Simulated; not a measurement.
# VLu8CuZr2Sb3, a composed functional: a self-consistent calculation at fixed positions

Program: an electronic-structure code (development build), plane waves with its own PAW datasets. The cell is a stack of two films. It was generated, and needn't be a real material.

## Input

Lengths are in Å, energies in eV and positions fractional. Keys for the starting density, mixing and convergence are left out.

```yaml
crystal:
  lattice:
    - [8.716915, 0.010119, 0.052241]
    - [-0.004365, -3.641151, 0.036058]
    - [0.071107, -0.113789, 11.854272]
  atoms:
    - { symbol: V, position: [0.076502, 0.836289, 0.519106] }
    - { symbol: Lu, position: [0.699785, 0.850976, 0.530743] }
    - { symbol: Lu, position: [0.786125, 0.826543, 0.15342] }
    - { symbol: Lu, position: [0.257406, 0.807665, 0.286405] }
    - { symbol: Lu, position: [0.568318, 0.288038, 0.334706] }
    - { symbol: Lu, position: [0.072146, 0.345614, 0.121035] }
    - { symbol: Lu, position: [0.344386, 0.334055, 0.523258] }
    - { symbol: Lu, position: [0.917002, 0.271757, 0.373492] }
    - { symbol: Lu, position: [0.447347, 0.278244, 0.07326] }
    - { symbol: Cu, position: [0.315207, 0.811751, 0.712427] }
    - { symbol: Zr, position: [0.044746, 0.273913, 0.708364] }
    - { symbol: Zr, position: [0.562095, 0.840707, 0.884703] }
    - { symbol: Sb, position: [0.310102, 0.296672, 0.878374] }
    - { symbol: Sb, position: [0.677508, 0.296952, 0.719555] }
    - { symbol: Sb, position: [0.914757, 0.833087, 0.893964] }
kpoints:
  mp_grid: { grid: [2, 5, 2], shift: [0.5, 0.0, 0.0] }
magnetization:
  spin_polarized: false
scf:
  occupations: { method: fermi_dirac }
  lower_state_search: "off"
hamiltonian:
  pseudopotentials: { kind: paw }
  xc: { exchange: { rpbe: 0.38, pbe: 0.62 }, correlation: pbe }
basis:
  ecutwfc: 420
```

## Result

- Free energy: -155272.7708 eV per cell, -10351.5181 eV per atom (its zero depends on the PAW datasets)
- Energy extrapolated to zero smearing: -155272.4578 eV per cell
- Valence electrons: 301
- k-points at the start of the run: 10
- Spin: not polarised

Electrons near each atom are the smooth valence density's integral over a sphere (radii in Å: V 1.40, Lu 1.40, Cu 1.40, Zr 1.40, Sb 1.40). The spheres may overlap, only waves up to 11 Å⁻¹ are summed, and the values aren't ionic charges.

| Atom | Electrons |
|---|---|
| V 1 | 12.04 |
| Lu 2 | 22.99 |
| Lu 3 | 22.86 |
| Lu 4 | 22.91 |
| Lu 5 | 23.03 |
| Lu 6 | 22.92 |
| Lu 7 | 22.91 |
| Lu 8 | 23.01 |
| Lu 9 | 23.06 |
| Cu 10 | 18.52 |
| Zr 11 | 9.93 |
| Zr 12 | 10.19 |
| Sb 13 | 13.40 |
| Sb 14 | 13.30 |
| Sb 15 | 13.10 |

Long-wave Fourier components of the smooth valence density, as its integral over the cell times exp(-iG·r), in electrons:

| h k l | d, Å | Re | Im |
|---|---|---|---|
| 0 0 1 | 11.852 | -21.7 | -29.9 |
| 1 0 0 | 8.716 | -13.8 | -8.77 |
| 1 0 1 | 7.063 | 13.3 | -16.2 |
| 1 0 -1 | 6.982 | -7.12 | 7.37 |
| 0 0 2 | 5.926 | -2.56 | -9.33 |
| 1 0 2 | 4.928 | -11.9 | 2.37 |
| 1 0 -2 | 4.873 | -0.80 | 11.7 |
| 2 0 0 | 4.358 | -12.9 | 18.5 |
| 2 0 1 | 4.106 | 23.1 | -2.67 |
| 2 0 -1 | 4.075 | 28.8 | 22.9 |
| 0 0 3 | 3.951 | -19.4 | -17.6 |
| 0 1 0 | 3.641 | 8.92 | -27.3 |
| 1 0 3 | 3.615 | -9.37 | -20.0 |
| 1 0 -3 | 3.582 | -24.1 | -1.80 |

This state isn't known to be the ground state.
